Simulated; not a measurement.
# Fe2P2O7, a composed functional: a self-consistent calculation at fixed positions

Program: an electronic-structure code (development build), plane waves with its own PAW datasets. The cell is strained, with displaced atoms. It was generated, and needn't be a real material.

## Input

Lengths are in Å, energies in eV and positions fractional. Keys for the starting density, mixing and convergence are left out.

```yaml
crystal:
  lattice:
    - [3.153348, 4.219191, -0.026434]
    - [3.530505, -4.225426, 0.01982]
    - [1.083074, 0.103544, -4.345062]
  atoms:
    - { symbol: Fe, position: [0.356691, 0.717694, 0.522971] }
    - { symbol: Fe, position: [0.704235, 0.305682, 0.497482] }
    - { symbol: P, position: [0.802407, 0.788943, 0.934378] }
    - { symbol: P, position: [0.192648, 0.186334, 0.111815] }
    - { symbol: O, position: [0.036874, 0.012736, 0.983466] }
    - { symbol: O, position: [0.347615, 0.363558, 0.798021] }
    - { symbol: O, position: [0.614308, 0.608719, 0.206074] }
    - { symbol: O, position: [0.942304, 0.626322, 0.764246] }
    - { symbol: O, position: [0.073455, 0.384664, 0.244624] }
    - { symbol: O, position: [0.613351, 0.902441, 0.714384] }
    - { symbol: O, position: [0.392595, 0.085358, 0.229885] }
kpoints:
  mp_grid: { grid: [4, 4, 4], shift: [0.5, 0.0, 0.5] }
magnetization:
  spin_polarized: false
scf:
  occupations: { method: fermi_dirac, width: 0.1413 }
  lower_state_search: "off"
hamiltonian:
  pseudopotentials: { kind: paw }
  xc: { exchange: pbe, correlation: lyp }
basis:
  ecutwfc: 420
```

## Result

- Free energy: -14447.7662 eV per cell, -1313.4333 eV per atom (its zero depends on the PAW datasets)
- Energy extrapolated to zero smearing: -14447.4681 eV per cell
- Valence electrons: 84
- k-points at the start of the run: 32
- Spin: not polarised

Electrons near each atom are the smooth valence density's integral over a sphere (radii in Å: Fe 1.40, P 1.39, O 0.95). The spheres may overlap, only waves up to 11 Å⁻¹ are summed, and the values aren't ionic charges.

| Atom | Electrons |
|---|---|
| Fe 1 | 15.58 |
| Fe 2 | 15.26 |
| P 3 | 9.22 |
| P 4 | 11.28 |
| O 5 | 6.28 |
| O 6 | 5.87 |
| O 7 | 5.92 |
| O 8 | 5.92 |
| O 9 | 5.90 |
| O 10 | 5.79 |
| O 11 | 5.98 |

Long-wave Fourier components of the smooth valence density, as the integral over the cell of the density times exp(-iG·r), in electrons:

| h k l | d, Å | Re | Im |
|---|---|---|---|
| 0 1 0 | 5.270 | -6.89 | 0.09 |
| 1 0 0 | 5.015 | -10.9 | -0.10 |
| 0 0 1 | 4.343 | -13.5 | 1.52 |
| 1 -1 0 | 4.220 | -5.44 | 1.68 |
| 0 1 1 | 3.694 | 0.27 | -1.01 |
| 1 0 1 | 3.680 | 12.6 | -4.08 |
| 1 1 0 | 3.238 | 5.39 | -7.34 |
| 0 1 -1 | 3.090 | 17.4 | -1.75 |
| 1 -1 1 | 3.073 | 24.0 | -4.89 |
| 1 0 -1 | 2.992 | 17.2 | -4.62 |
| 1 -1 -1 | 2.983 | 27.4 | -3.93 |
| 1 1 1 | 2.965 | -31.8 | 4.82 |
| 0 2 0 | 2.635 | -11.6 | 1.92 |
| 1 -2 0 | 2.630 | 15.7 | -1.18 |

This state isn't known to be the ground state. Spin polarisation was switched off, and a magnetic state may lie much lower.
